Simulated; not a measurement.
# F6CoSn, revPBE with spin-orbit coupling: a self-consistent calculation at fixed positions

Program: an electronic-structure code (development build), plane waves with its own PAW datasets. The cell is strained, with displaced atoms. It was generated, and needn't be a real material.

## Input

Lengths are in Å, energies in eV and positions fractional. Keys for the starting density, mixing and convergence are left out.

```yaml
crystal:
  lattice:
    - [5.188021, 0.014904, 0.00913]
    - [-2.581104, 4.490574, -0.015114]
    - [-0.000467, -3.009537, 4.647671]
  atoms:
    - { symbol: F, position: [0.407507, 0.21711, 0.23292] }
    - { symbol: F, position: [0.029631, 0.440434, 0.245092] }
    - { symbol: F, position: [0.809833, 0.833609, 0.252462] }
    - { symbol: F, position: [0.592267, 0.773896, 0.754052] }
    - { symbol: F, position: [0.979897, 0.547605, 0.742785] }
    - { symbol: F, position: [0.192885, 0.187592, 0.744409] }
    - { symbol: Co, position: [0.501752, 0.997393, 0.504345], spin: 3, spin_axis: [-8.0e-05, -0.54353, 0.83939] }
    - { symbol: Sn, position: [0.011174, 0.009861, 0.000616] }
kpoints:
  mp_grid: { grid: [4, 5, 4], shift: [0.0, 0.5, 0.0] }
magnetization:
  noncollinear: true
  spin_orbit: true
scf:
  occupations: { method: methfessel_paxton, width: 0.1011 }
hamiltonian:
  pseudopotentials: { kind: paw_fr }
  xc: revpbe
basis:
  ecutwfc: 420
```

## Result

- Free energy: -16020.4634 eV per cell, -2002.5579 eV per atom (its zero depends on the PAW datasets)
- Energy extrapolated to zero smearing: -16020.4634 eV per cell
- Valence electrons: 73
- k-points at the start of the run: 80
- Spin: spinor wavefunctions
- Total spin moment of the cell: about (-1.1, -0.3, 2.8) μB

Electrons near each atom are the smooth valence density's integral over a sphere (radii in Å: F 0.96, Co 1.39, Sn 1.40). The spheres may overlap, only waves up to 11 Å⁻¹ are summed, and the values aren't ionic charges. The spin moments are the program's own, under a smooth weight round each atom that overlaps its neighbours', so an atom can show some of a neighbour's spin and they needn't add up to the total.

| Atom | Electrons | Spin moment (x, y, z), μB |
|---|---|---|
| F 1 | 6.75 | -0.01, 0.00, 0.03 |
| F 2 | 6.73 | -0.02, -0.01, 0.04 |
| F 3 | 6.70 | -0.02, -0.01, 0.05 |
| F 4 | 6.71 | -0.02, -0.01, 0.05 |
| F 5 | 6.69 | -0.02, -0.01, 0.05 |
| F 6 | 6.69 | -0.02, -0.01, 0.05 |
| Co 7 | 15.40 | -1.00, -0.25, 2.42 |
| Sn 8 | 12.97 | 0.00, 0.00, 0.01 |

Long-wave Fourier components of the smooth valence density, as the integral over the cell of the density times exp(-iG·r), in electrons:

| h k l | d, Å | Re | Im |
|---|---|---|---|
| 0 0 1 | 4.641 | -3.48 | 0.39 |
| 1 0 0 | 4.287 | 2.43 | -0.95 |
| 0 1 -1 | 4.286 | 1.35 | -0.48 |
| 1 -1 0 | 4.261 | 2.39 | 1.64 |
| 1 0 -1 | 3.781 | 19.1 | -0.56 |
| 1 -1 1 | 3.778 | 18.6 | -1.12 |
| 0 1 0 | 3.770 | 18.8 | -1.07 |
| 0 1 -2 | 2.759 | 24.5 | 0.45 |
| 1 0 1 | 2.755 | 20.9 | -1.29 |
| 1 -1 -1 | 2.742 | 23.0 | -0.24 |
| 1 1 -1 | 2.603 | 5.47 | 0.10 |
| 2 -1 0 | 2.594 | 4.95 | 0.13 |
| 1 -2 1 | 2.590 | 5.34 | -1.16 |
| 1 -1 2 | 2.371 | -10.4 | -0.12 |

This state isn't known to be the ground state.
